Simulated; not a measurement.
# I6Cs2Te, r2SCAN: a self-consistent calculation at fixed positions

Program: an electronic-structure code (development build), plane waves with its own PAW datasets. The cell is strained, with displaced atoms. It was generated, and needn't be a real material.

## Input

Lengths are in Å, energies in eV and positions fractional. Keys for the starting density, mixing and convergence are left out.

```yaml
crystal:
  lattice:
    - [-0.034886, 5.737348, 5.946687]
    - [5.476965, 0.186647, 5.725154]
    - [5.707696, 5.746546, -0.044084]
  atoms:
    - { symbol: I, position: [0.76475, 0.211542, 0.275796] }
    - { symbol: I, position: [0.242226, 0.731292, 0.263689] }
    - { symbol: I, position: [0.261153, 0.751823, 0.709598] }
    - { symbol: I, position: [0.761253, 0.244884, 0.723862] }
    - { symbol: I, position: [0.233811, 0.249672, 0.744229] }
    - { symbol: I, position: [0.726632, 0.758578, 0.267157] }
    - { symbol: Cs, position: [0.216898, 0.24342, 0.253334] }
    - { symbol: Cs, position: [0.723852, 0.779455, 0.752285] }
    - { symbol: Te, position: [0.99031, 0.009421, 0.005838] }
kpoints:
  mp_grid: { grid: [3, 3, 3], shift: [0.0, 0.5, 0.5] }
magnetization:
  spin_polarized: false
scf:
  occupations: { method: gaussian, width: 0.0113 }
  lower_state_search: "off"
hamiltonian:
  pseudopotentials: { kind: paw }
  xc: r2scan
basis:
  ecutwfc: 500
```

## Result

- Free energy: -63542.4434 eV per cell, -7060.2715 eV per atom (its zero depends on the PAW datasets)
- Energy extrapolated to zero smearing: -63542.4434 eV per cell
- Valence electrons: 136
- k-points at the start of the run: 14
- Spin: not polarised

Electrons near each atom are the smooth valence density's integral over a sphere (radii in Å: I 1.40, Cs 1.40, Te 1.40). The spheres may overlap, only waves up to 11 Å⁻¹ are summed, and the values aren't ionic charges.

| Atom | Electrons |
|---|---|
| I 1 | 15.15 |
| I 2 | 15.10 |
| I 3 | 15.10 |
| I 4 | 15.11 |
| I 5 | 15.11 |
| I 6 | 15.10 |
| Cs 7 | 6.69 |
| Cs 8 | 6.68 |
| Te 9 | 13.92 |

Long-wave Fourier components of the smooth valence density, as the integral over the cell of the density times exp(-iG·r), in electrons:

| h k l | d, Å | Re | Im |
|---|---|---|---|
| 0 0 1 | 6.694 | 1.69 | -0.79 |
| 1 0 0 | 6.670 | 15.6 | 0.69 |
| 1 1 1 | 6.625 | 10.9 | -0.61 |
| 0 1 0 | 6.339 | 18.5 | -0.43 |
| 1 1 0 | 5.851 | 29.5 | -1.48 |
| 1 0 1 | 5.644 | 28.8 | -1.05 |
| 0 1 1 | 5.603 | 29.4 | -3.26 |
| 1 0 -1 | 4.145 | -3.96 | 0.98 |
| 2 1 1 | 4.129 | -4.33 | -4.11 |
| 1 1 2 | 4.049 | -3.05 | -5.96 |
| 0 1 -1 | 3.998 | -5.56 | -0.28 |
| 1 2 1 | 3.954 | -4.48 | -2.14 |
| 1 -1 0 | 3.907 | -4.35 | 14.1 |
| 2 1 0 | 3.569 | 11.0 | 0.63 |

This state isn't known to be the ground state.
